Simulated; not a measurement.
# Sr2Mo2O8, PBE: a self-consistent calculation at fixed positions

Program: an electronic-structure code (development build), plane waves with its own PAW datasets. The cell matches entry 4001306 of the Crystallography Open Database, at 0.995 times its volume per atom.

## Input

Lengths are in Å, energies in eV and positions fractional. Keys for the starting density, mixing and convergence are left out.

```yaml
crystal:
  lattice:
    - [0.0, 5.401834, 0.0]
    - [5.401834, 0.0, 0.0]
    - [2.700917, 2.700917, -6.017455]
  atoms:
    - { symbol: Sr, position: [0.875, 0.625, 0.75] }
    - { symbol: Sr, position: [0.125, 0.375, 0.25] }
    - { symbol: Mo, position: [0.375, 0.125, 0.75] }
    - { symbol: Mo, position: [0.625, 0.875, 0.25] }
    - { symbol: O, position: [0.1579, 0.2806, 0.9134] }
    - { symbol: O, position: [0.7806, 0.9287, 0.4134] }
    - { symbol: O, position: [0.4287, 0.806, 0.9134] }
    - { symbol: O, position: [0.306, 0.6579, 0.4134] }
    - { symbol: O, position: [0.8421, 0.7194, 0.0866] }
    - { symbol: O, position: [0.2194, 0.0713, 0.5866] }
    - { symbol: O, position: [0.5713, 0.194, 0.0866] }
    - { symbol: O, position: [0.694, 0.3421, 0.5866] }
kpoints:
  mp_grid: { grid: [4, 4, 3], shift: [0.0, 0.0, 0.5] }
magnetization:
  spin_polarized: false
scf:
  occupations: { method: fermi_dirac }
  lower_state_search: "off"
hamiltonian:
  pseudopotentials: { kind: paw }
  xc: pbe
basis:
  ecutwfc: 420
```

## Result

- Free energy: -21551.1209 eV per cell, -1795.9267 eV per atom (its zero depends on the PAW datasets)
- Energy extrapolated to zero smearing: -21551.1209 eV per cell
- Valence electrons: 96
- k-points at the start of the run: 26
- Spin: not polarised

Electrons near each atom are the smooth valence density's integral over a sphere (radii in Å: Sr 1.40, Mo 1.40, O 0.95). The spheres may overlap, only waves up to 11 Å⁻¹ are summed, and the values aren't ionic charges.

| Atom | Electrons |
|---|---|
| Sr 1 | 8.04 |
| Sr 2 | 8.04 |
| Mo 3 | 14.38 |
| Mo 4 | 14.38 |
| O 5 | 5.75 |
| O 6 | 5.75 |
| O 7 | 5.75 |
| O 8 | 5.75 |
| O 9 | 5.75 |
| O 10 | 5.75 |
| O 11 | 5.75 |
| O 12 | 5.75 |

Long-wave Fourier components of the smooth valence density, as its integral over the cell times exp(-iG·r), in electrons:

| h k l | d, Å | Re | Im |
|---|---|---|---|
| 0 1 0 | 4.928 | 10.6 | 0.00 |
| 0 1 1 | 4.928 | 10.6 | 0.00 |
| 1 0 0 | 4.928 | -10.6 | 0.00 |
| 1 0 1 | 4.928 | 10.6 | 0.00 |
| 1 1 0 | 3.225 | -27.1 | 0.00 |
| 1 1 2 | 3.225 | 27.1 | 0.00 |
| 1 -1 1 | 3.225 | 27.1 | 0.00 |
| 1 -1 -1 | 3.225 | -27.1 | 0.00 |
| 0 1 2 | 3.221 | -12.2 | 0.00 |
| 0 1 -1 | 3.221 | -12.2 | 0.00 |
| 1 0 2 | 3.221 | 12.2 | 0.00 |
| 1 0 -1 | 3.221 | -12.2 | 0.00 |
| 0 0 2 | 3.009 | -7.71 | 0.00 |
| 0 2 1 | 2.701 | 2.99 | 0.00 |

This state isn't known to be the ground state.
